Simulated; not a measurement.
# Li6As2, BLYP: a self-consistent calculation at fixed positions

Program: an electronic-structure code (development build), plane waves with its own PAW datasets. The cell is a crystal's, with a point defect. It was generated, and needn't be a real material.

## Input

Lengths are in Å, energies in eV and positions fractional. Keys for the starting density, mixing and convergence are left out.

```yaml
crystal:
  lattice:
    - [2.239592, 3.913555, -0.049992]
    - [-2.195188, 3.887918, -0.061055]
    - [0.019695, -0.114139, 7.962827]
  atoms:
    - { symbol: Li, position: [0.32041, 0.353384, 0.259277] }
    - { symbol: As, position: [0.704676, 0.6549, 0.726231] }
    - { symbol: Li, position: [0.093132, 0.955673, 0.280937] }
    - { symbol: Li, position: [0.999233, 0.022606, 0.744204] }
    - { symbol: Li, position: [0.309896, 0.31913, 0.611723] }
    - { symbol: As, position: [0.708785, 0.723117, 0.061574] }
    - { symbol: Li, position: [0.312733, 0.419768, 0.910165] }
    - { symbol: Li, position: [0.712801, 0.684235, 0.421324] }
kpoints:
  mp_grid: { grid: [5, 5, 3], shift: [0.0, 0.0, 0.0] }
magnetization:
  spin_polarized: false
scf:
  occupations: { method: fermi_dirac }
  lower_state_search: "off"
hamiltonian:
  pseudopotentials: { kind: paw }
  xc: blyp
basis:
  ecutwfc: 420
```

## Result

- Free energy: -10966.1897 eV per cell, -1370.7737 eV per atom (its zero depends on the PAW datasets)
- Energy extrapolated to zero smearing: -10966.1605 eV per cell
- Valence electrons: 48
- k-points at the start of the run: 38
- Spin: not polarised

Electrons near each atom are the smooth valence density's integral over a sphere (radii in Å: Li 1.40, As 1.40). The spheres may overlap, only waves up to 11 Å⁻¹ are summed, and the values aren't ionic charges.

| Atom | Electrons |
|---|---|
| Li 1 | 2.66 |
| As 2 | 14.16 |
| Li 3 | 2.55 |
| Li 4 | 2.78 |
| Li 5 | 2.76 |
| As 6 | 13.95 |
| Li 7 | 2.63 |
| Li 8 | 2.73 |

Long-wave Fourier components of the smooth valence density, as its integral over the cell times exp(-iG·r), in electrons:

| h k l | d, Å | Re | Im |
|---|---|---|---|
| 0 0 1 | 7.960 | 8.00 | 7.83 |
| 0 0 2 | 3.980 | -6.59 | -9.45 |
| 1 1 0 | 3.899 | -18.5 | -10.6 |
| 1 0 0 | 3.874 | -5.36 | 17.5 |
| 0 1 0 | 3.836 | -9.30 | 18.6 |
| 1 1 -1 | 3.542 | -12.1 | 1.03 |
| 1 0 -1 | 3.497 | 4.13 | 8.25 |
| 0 1 -1 | 3.481 | 1.87 | 12.9 |
| 1 0 1 | 3.470 | -8.44 | 5.36 |
| 1 1 1 | 3.463 | -0.67 | -3.65 |
| 0 1 1 | 3.431 | -4.36 | 2.39 |
| 1 1 -2 | 2.826 | 0.52 | -4.36 |
| 1 0 -2 | 2.790 | -10.4 | -2.33 |
| 0 1 -2 | 2.788 | -6.18 | -1.24 |

This state isn't known to be the ground state.
